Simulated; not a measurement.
# Ba3In2O6, RPBE: a self-consistent calculation at fixed positions

Program: an electronic-structure code (development build), plane waves with its own PAW datasets. The cell is a slab in vacuum. It was generated, and needn't be a real material.

## Input

Lengths are in Å, energies in eV and positions fractional. Keys for the starting density, mixing and convergence are left out.

```yaml
crystal:
  lattice:
    - [4.263907, 0.0, 0.0]
    - [-0.010784, -4.340801, 0.0]
    - [0.0, 0.0, 26.06041742]
  atoms:
    - { symbol: Ba, position: [0.354589, 0.411447, 0.41294803] }
    - { symbol: Ba, position: [0.399439, 0.37054, 0.56617694] }
    - { symbol: Ba, position: [0.912023, 0.862558, 0.67362258] }
    - { symbol: In, position: [0.883599, 0.867171, 0.32616515] }
    - { symbol: In, position: [0.902936, 0.893919, 0.49969304] }
    - { symbol: O, position: [0.87009, 0.347766, 0.33292708] }
    - { symbol: O, position: [0.356042, 0.836543, 0.34224685] }
    - { symbol: O, position: [0.897933, 0.378717, 0.48160135] }
    - { symbol: O, position: [0.40456, 0.860914, 0.48298949] }
    - { symbol: O, position: [0.371302, 0.359077, 0.67383485] }
    - { symbol: O, position: [0.832192, 0.883402, 0.58018435] }
kpoints:
  mp_grid: { grid: [4, 4, 1], shift: [0.0, 0.0, 0.0] }
magnetization:
  spin_polarized: false
scf:
  occupations: { method: fermi_dirac }
  lower_state_search: "off"
hamiltonian:
  pseudopotentials: { kind: paw }
  xc: rpbe
efield:
  axis: 3
  dipole_correction: true
basis:
  ecutwfc: 420
```

## Result

- Free energy: -32510.9031 eV per cell, -2955.5366 eV per atom (its zero depends on the PAW datasets)
- Energy extrapolated to zero smearing: -32510.8800 eV per cell
- Valence electrons: 92
- k-points at the start of the run: 10
- Spin: not polarised

Electrons near each atom are the smooth valence density's integral over a sphere (radii in Å: Ba 1.40, In 1.40, O 0.95). The spheres may overlap, only waves up to 11 Å⁻¹ are summed, and the values aren't ionic charges.

| Atom | Electrons |
|---|---|
| Ba 1 | 7.41 |
| Ba 2 | 7.37 |
| Ba 3 | 7.36 |
| In 4 | 11.43 |
| In 5 | 11.58 |
| O 6 | 5.55 |
| O 7 | 5.59 |
| O 8 | 5.62 |
| O 9 | 5.63 |
| O 10 | 5.47 |
| O 11 | 5.62 |

Long-wave Fourier components of the smooth valence density, as its integral over the cell times exp(-iG·r), in electrons:

| h k l | d, Å | Re | Im |
|---|---|---|---|
| 0 0 1 | 26.060 | -66.9 | -7.22 |
| 0 0 2 | 13.030 | 16.4 | 7.32 |
| 0 0 3 | 8.687 | 12.5 | 0.30 |
| 0 0 4 | 6.515 | -1.12 | -8.65 |
| 0 0 5 | 5.212 | -25.9 | 9.24 |
| 0 0 6 | 4.343 | 33.3 | -0.19 |
| 0 1 0 | 4.341 | 8.38 | 9.80 |
| 0 1 1 | 4.282 | -1.27 | -8.75 |
| 0 1 -1 | 4.282 | -10.4 | -4.49 |
| 1 0 0 | 4.264 | 10.4 | 7.26 |
| 1 0 1 | 4.208 | -3.34 | -9.39 |
| 1 0 -1 | 4.208 | -9.59 | -0.32 |
| 0 1 2 | 4.118 | -2.03 | 0.70 |
| 0 1 -2 | 4.118 | 4.73 | 0.76 |

This state isn't known to be the ground state.
